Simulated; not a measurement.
# Rh3In3Gd3, PBE +U: a self-consistent calculation at fixed positions

Program: an electronic-structure code (development build), plane waves with its own PAW datasets. The cell is strained, with displaced atoms. It was generated, and needn't be a real material.

## Input

Lengths are in Å, energies in eV and positions fractional. Keys for the starting density, mixing and convergence are left out.

```yaml
crystal:
  lattice:
    - [7.530593, -0.037693, -0.044616]
    - [-3.79794, 6.419693, -0.08474]
    - [-0.023421, -0.064887, 3.927181]
  atoms:
    - { symbol: Rh, position: [0.334487, 0.672057, 0.926171] }
    - { symbol: Rh, position: [0.679094, 0.346552, 0.945648] }
    - { symbol: Rh, position: [0.987171, 0.979898, 0.532988] }
    - { symbol: In, position: [0.246084, 0.985425, 0.975133] }
    - { symbol: In, position: [0.751942, 0.756646, 0.970517] }
    - { symbol: In, position: [0.034275, 0.277325, 0.996235] }
    - { symbol: Gd, position: [0.614978, 0.017488, 0.445372] }
    - { symbol: Gd, position: [0.433569, 0.427679, 0.494268] }
    - { symbol: Gd, position: [0.000792, 0.555125, 0.475926] }
kpoints:
  mp_grid: { grid: [3, 3, 5], shift: [0.0, 0.5, 0.0] }
magnetization:
  spin_polarized: false
scf:
  occupations: { method: fermi_dirac }
hamiltonian:
  pseudopotentials: { kind: paw }
  xc: pbe
  hubbard:
    projectors: all-electron-ortho-atomic
    sites:
      - { species: Gd, l: f, u_eff: 6.8 }
      - { species: Rh, l: d, u_eff: 3.2 }
basis:
  ecutwfc: 420
```

## Result

- Free energy: -63971.8018 eV per cell, -7107.9780 eV per atom (its zero depends on the PAW datasets)
- Energy extrapolated to zero smearing: -63971.7159 eV per cell
- Valence electrons: 144
- k-points at the start of the run: 23
- Spin: not polarised

Electrons near each atom are the smooth valence density's integral over a sphere (radii in Å: Rh 1.40, In 1.40, Gd 1.40). The spheres may overlap, only waves up to 11 Å⁻¹ are summed, and the values aren't ionic charges.

| Atom | Electrons |
|---|---|
| Rh 1 | 16.45 |
| Rh 2 | 16.42 |
| Rh 3 | 16.52 |
| In 4 | 11.58 |
| In 5 | 11.72 |
| In 6 | 11.66 |
| Gd 7 | 16.02 |
| Gd 8 | 16.04 |
| Gd 9 | 16.10 |

Eigenvalues of the Hubbard occupation matrices (for one spin):

- Rh 1 4d: 0.84 0.86 0.86 0.89 0.90
- Rh 2 4d: 0.84 0.85 0.85 0.89 0.90
- Rh 3 4d: 0.83 0.84 0.88 0.89 0.91
- Gd 7 4f: 0.00 0.00 0.00 0.97 0.97 0.98 0.98
- Gd 8 4f: 0.00 0.00 0.00 0.97 0.98 0.98 0.98
- Gd 9 4f: 0.00 0.00 0.00 0.96 0.97 0.98 0.99

Long-wave Fourier components of the smooth valence density, as its integral over the cell times exp(-iG·r), in electrons:

| h k l | d, Å | Re | Im |
|---|---|---|---|
| 1 -1 0 | 6.519 | -1.22 | 2.61 |
| 1 0 0 | 6.460 | 1.96 | 3.38 |
| 0 1 0 | 6.398 | -4.24 | 0.80 |
| 0 0 1 | 3.925 | 0.87 | 9.49 |
| 2 -1 0 | 3.765 | 10.7 | -3.16 |
| 1 -2 0 | 3.728 | 15.8 | 0.63 |
| 1 1 0 | 3.695 | 14.1 | 6.43 |
| 0 1 -1 | 3.397 | -2.20 | 4.71 |
| 1 0 -1 | 3.396 | -9.04 | -4.19 |
| 1 -1 1 | 3.373 | -4.76 | 1.82 |
| 1 -1 -1 | 3.353 | -8.26 | -5.41 |
| 1 0 1 | 3.315 | -2.95 | -4.36 |
| 0 1 1 | 3.297 | -8.49 | -1.01 |
| 2 -2 0 | 3.260 | 16.4 | -3.50 |

This state isn't known to be the ground state.
